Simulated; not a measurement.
# YSi3, PBE: a self-consistent calculation at fixed positions

Program: an electronic-structure code (development build), plane waves with its own PAW datasets. The cell is a known structure type with other elements put in, then strained and with its atoms displaced. It was generated, and needn't be a real material.

## Input

Lengths are in Å, energies in eV and positions fractional. Keys for the starting density, mixing and convergence are left out.

```yaml
crystal:
  lattice:
    - [4.069542, 0.014345, 0.011515]
    - [0.014345, 4.100552, 0.028563]
    - [0.011515, 0.028563, 4.071395]
  atoms:
    - { symbol: "Y", position: [0.999535, 0.005551, 0.014467] }
    - { symbol: Si, position: [0.00365, 0.483961, 0.491374] }
    - { symbol: Si, position: [0.489691, 0.005297, 0.488608] }
    - { symbol: Si, position: [0.486238, 0.502617, 0.003616] }
kpoints:
  mp_grid: { grid: [5, 5, 5], shift: [0.0, 0.5, 0.5] }
magnetization:
  spin_polarized: false
scf:
  occupations: { method: fermi_dirac }
  lower_state_search: "off"
hamiltonian:
  pseudopotentials: { kind: paw }
  xc: pbe
basis:
  ecutwfc: 420
```

## Result

- Free energy: -5756.8025 eV per cell, -1439.2006 eV per atom (its zero depends on the PAW datasets)
- Energy extrapolated to zero smearing: -5756.7688 eV per cell
- Valence electrons: 23
- k-points at the start of the run: 63
- Spin: not polarised

Electrons near each atom are the smooth valence density's integral over a sphere (radii in Å: Y 1.40, Si 1.40). The spheres may overlap, only waves up to 11 Å⁻¹ are summed, and the values aren't ionic charges.

| Atom | Electrons |
|---|---|
| Y 1 | 9.21 |
| Si 2 | 3.29 |
| Si 3 | 3.29 |
| Si 4 | 3.28 |

Long-wave Fourier components of the smooth valence density, as its integral over the cell times exp(-iG·r), in electrons:

| h k l | d, Å | Re | Im |
|---|---|---|---|
| 0 1 0 | 4.100 | 5.15 | -0.49 |
| 0 0 1 | 4.071 | 5.11 | -0.96 |
| 1 0 0 | 4.069 | 5.13 | -0.34 |
| 0 1 1 | 2.909 | 4.03 | -0.50 |
| 1 1 0 | 2.898 | 4.07 | -0.21 |
| 1 0 1 | 2.886 | 4.03 | -0.42 |
| 1 -1 0 | 2.878 | 4.04 | 0.31 |
| 1 0 -1 | 2.870 | 4.02 | 0.43 |
| 0 1 -1 | 2.869 | 4.03 | 0.42 |
| 1 1 1 | 2.377 | 4.91 | -0.35 |
| 1 -1 -1 | 2.357 | 4.77 | 0.47 |
| 1 1 -1 | 2.346 | 4.74 | 0.24 |
| 1 -1 1 | 2.344 | 4.72 | -0.13 |
| 0 2 0 | 2.050 | 3.06 | -0.20 |

This state isn't known to be the ground state.
